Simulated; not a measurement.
# Se6Tl3Ni6, a composed functional: a self-consistent calculation at fixed positions

Program: an electronic-structure code (development build), plane waves with its own PAW datasets. The cell is a slab in vacuum. It was generated, and needn't be a real material.

## Input

Lengths are in Å, energies in eV and positions fractional. Keys for the starting density, mixing and convergence are left out.

```yaml
crystal:
  lattice:
    - [7.133725, 0.0, 0.0]
    - [1.07034, 3.753335, 0.0]
    - [0.0, 0.0, 27.057978]
  atoms:
    - { symbol: Se, position: [0.324162, 0.33569, 0.33190031] }
    - { symbol: Se, position: [0.466505, 0.291501, 0.46810423] }
    - { symbol: Se, position: [0.606054, 0.239058, 0.60520259] }
    - { symbol: Se, position: [0.803764, 0.606507, 0.35942721] }
    - { symbol: Se, position: [0.96671, 0.495415, 0.50162626] }
    - { symbol: Se, position: [0.094271, 0.461336, 0.64061344] }
    - { symbol: Tl, position: [0.132536, 0.970488, 0.42111817] }
    - { symbol: Tl, position: [0.267171, 0.913718, 0.56091002] }
    - { symbol: Tl, position: [0.42891, 0.817228, 0.68585975] }
    - { symbol: Ni, position: [0.518776, 0.737074, 0.31414025] }
    - { symbol: Ni, position: [0.642216, 0.681106, 0.45268954] }
    - { symbol: Ni, position: [0.792164, 0.639868, 0.5909051] }
    - { symbol: Ni, position: [0.581166, 0.22664, 0.38336535] }
    - { symbol: Ni, position: [0.737887, 0.163499, 0.51693423] }
    - { symbol: Ni, position: [0.878678, 0.114538, 0.65031846] }
kpoints:
  mp_grid: { grid: [3, 5, 1], shift: [0.0, 0.0, 0.0] }
magnetization:
  spin_polarized: false
scf:
  occupations: { method: gaussian, width: 0.1144 }
  lower_state_search: "off"
hamiltonian:
  pseudopotentials: { kind: paw }
  xc:
    exchange: { pbe: { weight: 1.0, kappa: 0.578, mu: 0.2598 } }
    correlation: { pbe: { weight: 1.0, beta: 0.0673 } }
efield:
  axis: 3
  dipole_correction: true
  amplitude: 0.045
basis:
  ecutwfc: 420
```

## Result

- Free energy: -102489.1728 eV per cell, -6832.6115 eV per atom (its zero depends on the PAW datasets)
- Energy extrapolated to zero smearing: -102489.1172 eV per cell
- Valence electrons: 243
- k-points at the start of the run: 8
- Spin: not polarised

Electrons near each atom are the smooth valence density's integral over a sphere (radii in Å: Se 1.40, Tl 1.40, Ni 1.38). The spheres may overlap, only waves up to 11 Å⁻¹ are summed, and the values aren't ionic charges.

| Atom | Electrons |
|---|---|
| Se 1 | 15.05 |
| Se 2 | 15.22 |
| Se 3 | 15.22 |
| Se 4 | 14.96 |
| Se 5 | 14.98 |
| Se 6 | 15.04 |
| Tl 7 | 11.19 |
| Tl 8 | 11.20 |
| Tl 9 | 11.18 |
| Ni 10 | 17.48 |
| Ni 11 | 17.63 |
| Ni 12 | 17.65 |
| Ni 13 | 17.67 |
| Ni 14 | 17.64 |
| Ni 15 | 17.65 |

Long-wave Fourier components of the smooth valence density, as the integral over the cell of the density times exp(-iG·r), in electrons:

| h k l | d, Å | Re | Im |
|---|---|---|---|
| 0 0 1 | 27.058 | -181 | -4.20 |
| 0 0 2 | 13.529 | 50.3 | 0.40 |
| 0 0 3 | 9.019 | 43.7 | 7.51 |
| 1 0 0 | 6.860 | -31.5 | 45.5 |
| 0 0 4 | 6.764 | -46.7 | -7.08 |
| 1 0 1 | 6.650 | 12.9 | -7.05 |
| 1 0 -1 | 6.650 | 22.5 | -76.1 |
| 1 0 2 | 6.119 | 14.2 | -12.2 |
| 1 0 -2 | 6.119 | -1.47 | 69.4 |
| 1 0 3 | 5.460 | -19.4 | 9.65 |
| 1 0 -3 | 5.460 | -4.02 | -25.9 |
| 0 0 5 | 5.412 | -5.32 | -7.21 |
| 1 0 4 | 4.817 | 1.59 | -1.38 |
| 1 0 -4 | 4.817 | -7.87 | -19.6 |

This state isn't known to be the ground state. Spin polarisation was switched off, and a magnetic state may lie much lower.
